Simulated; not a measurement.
# Ag6S2, r2SCAN: a self-consistent calculation at fixed positions

Program: an electronic-structure code (development build), plane waves with its own PAW datasets. The cell is a known structure type with other elements put in, then strained and with its atoms displaced. It was generated, and needn't be a real material.

## Input

Lengths are in Å, energies in eV and positions fractional. Keys for the starting density, mixing and convergence are left out.

```yaml
crystal:
  lattice:
    - [4.607349, 0.031669, -0.030738]
    - [-2.276248, 4.049835, -0.007051]
    - [-0.05398, -0.045463, 8.19238]
  atoms:
    - { symbol: Ag, position: [0.995324, 0.990283, 0.197289] }
    - { symbol: Ag, position: [0.018973, 0.009812, 0.800469] }
    - { symbol: S, position: [0.336242, 0.655225, 0.295958] }
    - { symbol: S, position: [0.688676, 0.334568, 0.70099] }
    - { symbol: Ag, position: [0.338685, 0.666564, 0.581483] }
    - { symbol: Ag, position: [0.650557, 0.323951, 0.424983] }
    - { symbol: Ag, position: [0.333745, 0.667545, 0.968552] }
    - { symbol: Ag, position: [0.681524, 0.333064, 0.044307] }
kpoints:
  mp_grid: { grid: [5, 5, 3], shift: [0.5, 0.5, 0.5] }
magnetization:
  spin_polarized: false
scf:
  occupations: { method: fermi_dirac }
  lower_state_search: "off"
hamiltonian:
  pseudopotentials: { kind: paw }
  xc: r2scan
basis:
  ecutwfc: 500
```

## Result

- Free energy: -47434.3455 eV per cell, -5929.2932 eV per atom (its zero depends on the PAW datasets)
- Energy extrapolated to zero smearing: -47434.3223 eV per cell
- Valence electrons: 126
- k-points at the start of the run: 38
- Spin: not polarised

Electrons near each atom are the smooth valence density's integral over a sphere (radii in Å: Ag 1.40, S 1.32). The spheres may overlap, only waves up to 11 Å⁻¹ are summed, and the values aren't ionic charges.

| Atom | Electrons |
|---|---|
| Ag 1 | 17.94 |
| Ag 2 | 17.92 |
| S 3 | 5.33 |
| S 4 | 5.36 |
| Ag 5 | 18.07 |
| Ag 6 | 18.12 |
| Ag 7 | 18.03 |
| Ag 8 | 18.03 |

Long-wave Fourier components of the smooth valence density, as its integral over the cell times exp(-iG·r), in electrons:

| h k l | d, Å | Re | Im |
|---|---|---|---|
| 0 0 1 | 8.191 | 11.4 | -0.70 |
| 0 0 2 | 4.096 | 13.0 | -3.30 |
| 0 1 0 | 4.065 | -3.28 | -0.54 |
| 1 0 0 | 4.032 | -3.99 | -0.97 |
| 1 -1 0 | 3.985 | -4.14 | -0.21 |
| 0 1 -1 | 3.657 | 18.8 | 0.72 |
| 1 0 -1 | 3.642 | -2.01 | -0.67 |
| 0 1 1 | 3.626 | -2.07 | 1.17 |
| 1 0 1 | 3.593 | 24.4 | 0.85 |
| 1 -1 -1 | 3.592 | 18.3 | 0.71 |
| 1 -1 1 | 3.575 | -4.64 | 0.75 |
| 0 1 -2 | 2.901 | -41.6 | -1.47 |
| 1 0 -2 | 2.898 | -32.0 | 1.32 |
| 0 1 2 | 2.870 | -27.7 | 1.31 |

This state isn't known to be the ground state.
